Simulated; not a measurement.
# HoInAg2, PBE: a self-consistent calculation at fixed positions

Program: an electronic-structure code (development build), plane waves with its own PAW datasets. The cell is strained, with displaced atoms. It was generated, and needn't be a real material.

## Input

Lengths are in Å, energies in eV and positions fractional. Keys for the starting density, mixing and convergence are left out.

```yaml
crystal:
  lattice:
    - [0.036712, 3.503377, 3.459724]
    - [3.423128, -0.030019, 3.526455]
    - [3.367764, 3.514744, 0.025345]
  atoms:
    - { symbol: Ho, position: [0.016846, 0.906416, 0.137948] }
    - { symbol: In, position: [0.441786, 0.546977, 0.543933] }
    - { symbol: Ag, position: [0.233943, 0.206468, 0.242695] }
    - { symbol: Ag, position: [0.638692, 0.826023, 0.779695] }
kpoints:
  mp_grid: { grid: [5, 5, 5], shift: [0.5, 0.0, 0.5] }
magnetization:
  spin_polarized: false
scf:
  occupations: { method: fermi_dirac }
  lower_state_search: "off"
hamiltonian:
  pseudopotentials: { kind: paw }
  xc: pbe
basis:
  ecutwfc: 420
```

## Result

- Free energy: -32095.2616 eV per cell, -8023.8154 eV per atom (its zero depends on the PAW datasets)
- Energy extrapolated to zero smearing: -32094.9086 eV per cell
- Valence electrons: 72
- k-points at the start of the run: 63
- Spin: not polarised

Electrons near each atom are the smooth valence density's integral over a sphere (radii in Å: Ho 1.40, In 1.40, Ag 1.40). The spheres may overlap, only waves up to 11 Å⁻¹ are summed, and the values aren't ionic charges.

| Atom | Electrons |
|---|---|
| Ho 1 | 19.25 |
| In 2 | 11.59 |
| Ag 3 | 18.25 |
| Ag 4 | 18.27 |

Long-wave Fourier components of the smooth valence density, as its integral over the cell times exp(-iG·r), in electrons:

| h k l | d, Å | Re | Im |
|---|---|---|---|
| 0 1 0 | 4.053 | 15.3 | 10.6 |
| 1 1 1 | 4.007 | 0.10 | -5.42 |
| 0 0 1 | 3.965 | 4.78 | -9.87 |
| 1 0 0 | 3.949 | -0.91 | -8.43 |
| 1 0 1 | 3.524 | -9.05 | -20.6 |
| 1 1 0 | 3.479 | -4.79 | -0.66 |
| 0 1 1 | 3.376 | -2.63 | -4.42 |
| 0 1 -1 | 2.490 | 28.3 | 10.9 |
| 2 1 1 | 2.462 | 33.4 | 7.95 |
| 1 2 1 | 2.456 | 34.5 | 1.67 |
| 1 -1 0 | 2.444 | 28.1 | 4.25 |
| 1 1 2 | 2.432 | 28.7 | -10.6 |
| 1 0 -1 | 2.391 | 29.8 | 20.0 |
| 1 -1 1 | 2.129 | -13.4 | -16.2 |

This state isn't known to be the ground state.
